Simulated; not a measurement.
# Bi2Ho6Co, PBE: a self-consistent calculation at fixed positions

Program: an electronic-structure code (development build), plane waves with its own PAW datasets. The cell is a known structure type with other elements put in, at an estimated volume. It was generated, and needn't be a real material.

## Input

Lengths are in Å, energies in eV and positions fractional. Keys for the starting density, mixing and convergence are left out.

```yaml
crystal:
  lattice:
    - [8.201429, 0.0, 0.0]
    - [-4.100714, 7.10265, 0.0]
    - [0.0, 0.0, 4.199618]
  atoms:
    - { symbol: Bi, position: [0.3333, 0.6667, 0.0] }
    - { symbol: Bi, position: [0.6667, 0.3333, 0.0] }
    - { symbol: Ho, position: [0.599, 0.0, 0.5] }
    - { symbol: Ho, position: [0.401, 0.401, 0.5] }
    - { symbol: Ho, position: [0.0, 0.599, 0.5] }
    - { symbol: Co, position: [0.0, 0.0, 0.5] }
    - { symbol: Ho, position: [0.235, 0.0, 0.0] }
    - { symbol: Ho, position: [0.765, 0.765, 0.0] }
    - { symbol: Ho, position: [0.0, 0.235, 0.0] }
kpoints:
  mp_grid: { grid: [3, 3, 4], shift: [0.0, 0.0, 0.5] }
magnetization:
  spin_polarized: false
scf:
  occupations: { method: gaussian, width: 0.0323 }
  lower_state_search: "off"
hamiltonian:
  pseudopotentials: { kind: paw }
  xc: pbe
basis:
  ecutwfc: 420
```

## Result

- Free energy: -97822.9665 eV per cell, -10869.2185 eV per atom (its zero depends on the PAW datasets)
- Energy extrapolated to zero smearing: -97822.8813 eV per cell
- Valence electrons: 173
- k-points at the start of the run: 8
- Spin: not polarised

Electrons near each atom are the smooth valence density's integral over a sphere (radii in Å: Bi 1.40, Ho 1.40, Co 1.39). The spheres may overlap, only waves up to 11 Å⁻¹ are summed, and the values aren't ionic charges.

| Atom | Electrons |
|---|---|
| Bi 1 | 13.07 |
| Bi 2 | 13.07 |
| Ho 3 | 18.95 |
| Ho 4 | 18.95 |
| Ho 5 | 18.95 |
| Co 6 | 16.53 |
| Ho 7 | 19.02 |
| Ho 8 | 19.03 |
| Ho 9 | 19.02 |

Long-wave Fourier components of the smooth valence density, as its integral over the cell times exp(-iG·r), in electrons:

| h k l | d, Å | Re | Im |
|---|---|---|---|
| 0 1 0 | 7.103 | 13.7 | 0.00 |
| 1 0 0 | 7.103 | 13.7 | 0.00 |
| 1 -1 0 | 7.103 | 13.7 | 0.00 |
| 0 0 1 | 4.200 | 6.70 | 0.00 |
| 1 1 0 | 4.101 | 1.45 | 5.01 |
| 1 -2 0 | 4.101 | 1.45 | 5.01 |
| 2 -1 0 | 4.101 | 1.45 | -5.01 |
| 0 1 1 | 3.615 | 4.28 | 0.00 |
| 0 1 -1 | 3.615 | 4.28 | 0.00 |
| 1 0 1 | 3.615 | 4.28 | 0.00 |
| 1 0 -1 | 3.615 | 4.28 | 0.00 |
| 1 -1 1 | 3.615 | 4.27 | 0.00 |
| 1 -1 -1 | 3.615 | 4.27 | 0.00 |
| 0 2 0 | 3.551 | 14.5 | 0.00 |

This state isn't known to be the ground state.
